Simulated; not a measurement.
# LiBrC3O3, r2SCAN: a self-consistent calculation at fixed positions

Program: an electronic-structure code (development build), plane waves with its own PAW datasets. The system is an isolated atom, molecule or cluster in a periodic box.

## Input

Lengths are in Å, energies in eV and positions fractional. Keys for the starting density, mixing and convergence are left out.

```yaml
crystal:
  lattice:
    - [15.166407, 0.0, 0.0]
    - [0.0, 15.782095, 0.0]
    - [0.0, 0.0, 14.898101]
  atoms:
    - { symbol: Li, position: [0.445681154, 0.512889654, 0.52390329] }
    - { symbol: Br, position: [0.402146409, 0.529340737, 0.361386397] }
    - { symbol: C, position: [0.389924669, 0.403503785, 0.56557093] }
    - { symbol: O, position: [0.354993165, 0.34114424, 0.593220426] }
    - { symbol: C, position: [0.403150572, 0.603475122, 0.593122869] }
    - { symbol: O, position: [0.380893976, 0.65885576, 0.638613603] }
    - { symbol: C, position: [0.574310286, 0.501643177, 0.533673183] }
    - { symbol: O, position: [0.645006835, 0.490591452, 0.539145524] }
kpoints:
  mp_grid: { grid: [1, 1, 1], shift: [0.0, 0.0, 0.0] }
magnetization:
  spin_polarized: false
scf:
  occupations: { method: fermi_dirac }
  lower_state_search: "off"
hamiltonian:
  pseudopotentials: { kind: paw }
  xc: r2scan
basis:
  ecutwfc: 500
```

## Result

- Free energy: -5454.6173 eV per cell, -681.8272 eV per atom (its zero depends on the PAW datasets)
- Energy extrapolated to zero smearing: -5454.6167 eV per cell
- Valence electrons: 40
- k-points at the start of the run: 1
- Spin: not polarised

Electrons near each atom are the smooth valence density's integral over a sphere (radii in Å: Li 1.40, Br 1.40, C 1.06, O 0.95). The spheres may overlap, only waves up to 11 Å⁻¹ are summed, and the values aren't ionic charges.

| Atom | Electrons |
|---|---|
| Li 1 | 3.61 |
| Br 2 | 6.02 |
| C 3 | 4.44 |
| O 4 | 5.88 |
| C 5 | 4.65 |
| O 6 | 5.94 |
| C 7 | 5.02 |
| O 8 | 6.08 |

Long-wave Fourier components of the smooth valence density, as its integral over the cell times exp(-iG·r), in electrons:

| h k l | d, Å | Re | Im |
|---|---|---|---|
| 0 1 0 | 15.782 | -32.1 | 1.37 |
| 1 0 0 | 15.166 | -29.5 | -12.0 |
| 0 0 1 | 14.898 | -32.2 | 8.51 |
| 1 1 0 | 10.935 | 24.5 | 5.00 |
| 1 -1 0 | 10.935 | 23.6 | 8.75 |
| 0 1 1 | 10.834 | 25.9 | -4.08 |
| 0 1 -1 | 10.834 | 26.7 | 4.60 |
| 1 0 1 | 10.628 | 27.0 | 2.09 |
| 1 0 -1 | 10.628 | 20.4 | 13.4 |
| 1 1 1 | 8.816 | -19.0 | -0.45 |
| 1 1 -1 | 8.816 | -19.4 | -6.23 |
| 1 -1 1 | 8.816 | -21.2 | -1.72 |
| 1 -1 -1 | 8.816 | -19.0 | -7.10 |
| 0 2 0 | 7.891 | 15.3 | -2.26 |

This state isn't known to be the ground state.
